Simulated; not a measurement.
# S4Nb2Sn2, r2SCAN: a self-consistent calculation at fixed positions

Program: an electronic-structure code (development build), plane waves with its own PAW datasets. The cell matches entry 1524323 of the Crystallography Open Database, at 0.998 times its volume per atom.

## Input

Lengths are in Å, energies in eV and positions fractional. Keys for the starting density, mixing and convergence are left out.

```yaml
crystal:
  lattice:
    - [3.322152, 0.0, 0.0]
    - [-1.661076, 2.877069, 0.0]
    - [0.0, 0.0, 17.360341]
  atoms:
    - { symbol: S, position: [0.0, 0.0, 0.16] }
    - { symbol: S, position: [0.0, 0.0, 0.66] }
    - { symbol: S, position: [0.0, 0.0, 0.34] }
    - { symbol: S, position: [0.0, 0.0, 0.84] }
    - { symbol: Nb, position: [0.3333, 0.6667, 0.25] }
    - { symbol: Nb, position: [0.6666, 0.3333, 0.75] }
    - { symbol: Sn, position: [0.0, 0.0, 0.0] }
    - { symbol: Sn, position: [0.0, 0.0, 0.5] }
kpoints:
  mp_grid: { grid: [6, 6, 1], shift: [0.0, 0.0, 0.5] }
magnetization:
  spin_polarized: false
scf:
  occupations: { method: methfessel_paxton, width: 0.0524 }
  lower_state_search: "off"
hamiltonian:
  pseudopotentials: { kind: paw }
  xc: r2scan
basis:
  ecutwfc: 500
```

## Result

- Free energy: -24835.7653 eV per cell, -3104.4707 eV per atom (its zero depends on the PAW datasets)
- Energy extrapolated to zero smearing: -24835.7647 eV per cell
- Valence electrons: 78
- k-points at the start of the run: 13
- Spin: not polarised

Electrons near each atom are the smooth valence density's integral over a sphere (radii in Å: S 1.32, Nb 1.40, Sn 1.40). The spheres may overlap, only waves up to 11 Å⁻¹ are summed, and the values aren't ionic charges.

| Atom | Electrons |
|---|---|
| S 1 | 5.54 |
| S 2 | 5.54 |
| S 3 | 5.54 |
| S 4 | 5.54 |
| Nb 5 | 11.50 |
| Nb 6 | 11.50 |
| Sn 7 | 12.07 |
| Sn 8 | 12.07 |

Long-wave Fourier components of the smooth valence density, as its integral over the cell times exp(-iG·r), in electrons:

| h k l | d, Å | Re | Im |
|---|---|---|---|
| 0 0 2 | 8.680 | -7.27 | 0.00 |
| 0 0 4 | 4.340 | 28.9 | 0.00 |
| 0 0 6 | 2.893 | 12.6 | 0.00 |
| 0 1 0 | 2.877 | 18.9 | 0.00 |
| 1 0 0 | 2.877 | 18.9 | 0.00 |
| 1 -1 0 | 2.877 | 18.9 | 0.00 |
| 0 1 1 | 2.838 | 11.0 | 0.00 |
| 0 1 -1 | 2.838 | -11.0 | 0.00 |
| 1 0 1 | 2.838 | -11.0 | 0.00 |
| 1 0 -1 | 2.838 | 11.0 | 0.00 |
| 1 -1 1 | 2.838 | 11.0 | 0.00 |
| 1 -1 -1 | 2.838 | -11.0 | 0.00 |
| 0 1 2 | 2.731 | 17.1 | 0.00 |
| 0 1 -2 | 2.731 | 17.1 | 0.00 |

This state isn't known to be the ground state.
